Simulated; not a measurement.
# SiI2, PBE: a self-consistent calculation at fixed positions

Program: an electronic-structure code (development build), plane waves with its own PAW datasets. The cell is a known structure type with other elements put in, then strained and with its atoms displaced. It was generated, and needn't be a real material.

## Input

Lengths are in Å, energies in eV and positions fractional. Keys for the starting density, mixing and convergence are left out.

```yaml
crystal:
  lattice:
    - [2.055479, 3.556512, -0.006002]
    - [-2.060027, 3.559138, -0.013095]
    - [0.011662, -0.018127, 6.750561]
  atoms:
    - { symbol: Si, position: [0.077972, 0.934478, 0.999333] }
    - { symbol: I, position: [0.293813, 0.434989, 0.221485] }
    - { symbol: I, position: [0.696616, 0.599215, 0.768551] }
kpoints:
  mp_grid: { grid: [5, 5, 3], shift: [0.5, 0.0, 0.5] }
magnetization:
  spin_polarized: false
scf:
  occupations: { method: fermi_dirac }
  lower_state_search: "off"
hamiltonian:
  pseudopotentials: { kind: paw }
  xc: pbe
basis:
  ecutwfc: 420
```

## Result

- Free energy: -15660.8486 eV per cell, -5220.2829 eV per atom (its zero depends on the PAW datasets)
- Energy extrapolated to zero smearing: -15660.8463 eV per cell
- Valence electrons: 38
- k-points at the start of the run: 38
- Spin: not polarised

Electrons near each atom are the smooth valence density's integral over a sphere (radii in Å: Si 1.40, I 1.40). The spheres may overlap, only waves up to 11 Å⁻¹ are summed, and the values aren't ionic charges.

| Atom | Electrons |
|---|---|
| Si 1 | 3.22 |
| I 2 | 15.21 |
| I 3 | 15.11 |

Long-wave Fourier components of the smooth valence density, as its integral over the cell times exp(-iG·r), in electrons:

| h k l | d, Å | Re | Im |
|---|---|---|---|
| 0 0 1 | 6.750 | 7.47 | 0.17 |
| 0 1 0 | 3.564 | -18.5 | 2.73 |
| 1 0 0 | 3.561 | -5.59 | -0.85 |
| 1 1 0 | 3.558 | -3.28 | 0.25 |
| 0 0 2 | 3.375 | -19.8 | -1.34 |
| 0 1 -1 | 3.159 | 8.54 | -0.72 |
| 1 1 -1 | 3.154 | -19.7 | 2.20 |
| 1 0 1 | 3.150 | -19.7 | -1.84 |
| 1 0 -1 | 3.149 | 20.0 | -0.50 |
| 0 1 1 | 3.145 | -11.9 | 1.44 |
| 1 1 1 | 3.140 | 20.8 | -1.01 |
| 0 1 -2 | 2.458 | 16.4 | -2.59 |
| 1 1 -2 | 2.455 | -0.97 | 0.15 |
| 1 0 2 | 2.450 | 0.54 | -0.18 |

This state isn't known to be the ground state.
